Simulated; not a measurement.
# Cl6Rb2Cu, PBE0: a self-consistent calculation at fixed positions

Program: an electronic-structure code (development build), plane waves with its own PAW datasets. The cell is a known structure type with other elements put in, then strained and with its atoms displaced. It was generated, and needn't be a real material.

## Input

Lengths are in Å, energies in eV and positions fractional. Keys for the starting density, mixing and convergence are left out.

```yaml
crystal:
  lattice:
    - [-3.643384, 3.670125, 5.100246]
    - [3.651637, -3.650711, 5.092348]
    - [3.644451, 3.651778, -5.086508]
  atoms:
    - { symbol: Cl, position: [0.198297, 0.191134, 0.989375] }
    - { symbol: Cl, position: [0.784998, 0.782476, 0.986442] }
    - { symbol: Cl, position: [0.202626, 0.185908, 0.394536] }
    - { symbol: Cl, position: [0.180117, 0.794688, 0.998808] }
    - { symbol: Cl, position: [0.80073, 0.790077, 0.594821] }
    - { symbol: Cl, position: [0.812463, 0.193776, 0.007517] }
    - { symbol: Rb, position: [0.761023, 0.253067, 0.501053] }
    - { symbol: Rb, position: [0.243387, 0.749456, 0.496521] }
    - { symbol: Cu, position: [0.995116, 0.992494, 0.993144] }
kpoints:
  mp_grid: { grid: [2, 2, 2], shift: [0, 0, 0] }
magnetization:
  spin_polarized: false
scf:
  occupations: { method: fermi_dirac }
hamiltonian:
  pseudopotentials: { kind: paw }
  xc: pbe0
basis:
  ecutwfc: 420
```

## Result

The hybrid ran on the mesh above. Its free energy and density were then corrected to a 3×3×4 mesh, by adding the change that a PBE run showed between the two meshes.

- Free energy: -19651.1229 eV per cell, -2183.4581 eV per atom (its zero depends on the PAW datasets)
- Valence electrons: 79
- k-points at the start of the run: 8
- Spin: not polarised

Electrons near each atom are the smooth valence density's integral over a sphere (radii in Å: Cl 1.28, Rb 1.40, Cu 1.40). The spheres may overlap, only waves up to 11 Å⁻¹ are summed, and the values aren't ionic charges.

| Atom | Electrons |
|---|---|
| Cl 1 | 6.34 |
| Cl 2 | 6.31 |
| Cl 3 | 6.33 |
| Cl 4 | 6.39 |
| Cl 5 | 6.35 |
| Cl 6 | 6.38 |
| Rb 7 | 7.42 |
| Rb 8 | 7.42 |
| Cu 9 | 20.58 |

Long-wave Fourier components of the smooth valence density, as its integral over the cell times exp(-iG·r), in electrons:

| h k l | d, Å | Re | Im |
|---|---|---|---|
| 1 0 0 | 5.957 | 29.7 | 0.78 |
| 0 1 0 | 5.937 | 28.0 | 1.52 |
| 0 1 -1 | 5.936 | 28.3 | 0.46 |
| 1 0 -1 | 5.928 | 28.3 | -0.25 |
| 0 0 1 | 5.169 | 17.0 | 0.96 |
| 1 -1 0 | 5.168 | 18.0 | -1.40 |
| 1 1 -1 | 5.096 | 16.5 | 1.63 |
| 1 -1 1 | 3.661 | 20.9 | 1.43 |
| 1 -1 -1 | 3.648 | 20.7 | -1.19 |
| 1 1 0 | 3.636 | 19.7 | 0.01 |
| 2 0 -1 | 3.631 | 20.8 | -1.17 |
| 0 2 -1 | 3.626 | 20.1 | 0.27 |
| 1 1 -2 | 3.622 | 19.7 | 0.47 |
| 1 0 1 | 3.120 | 12.9 | 1.21 |

This state isn't known to be the ground state.
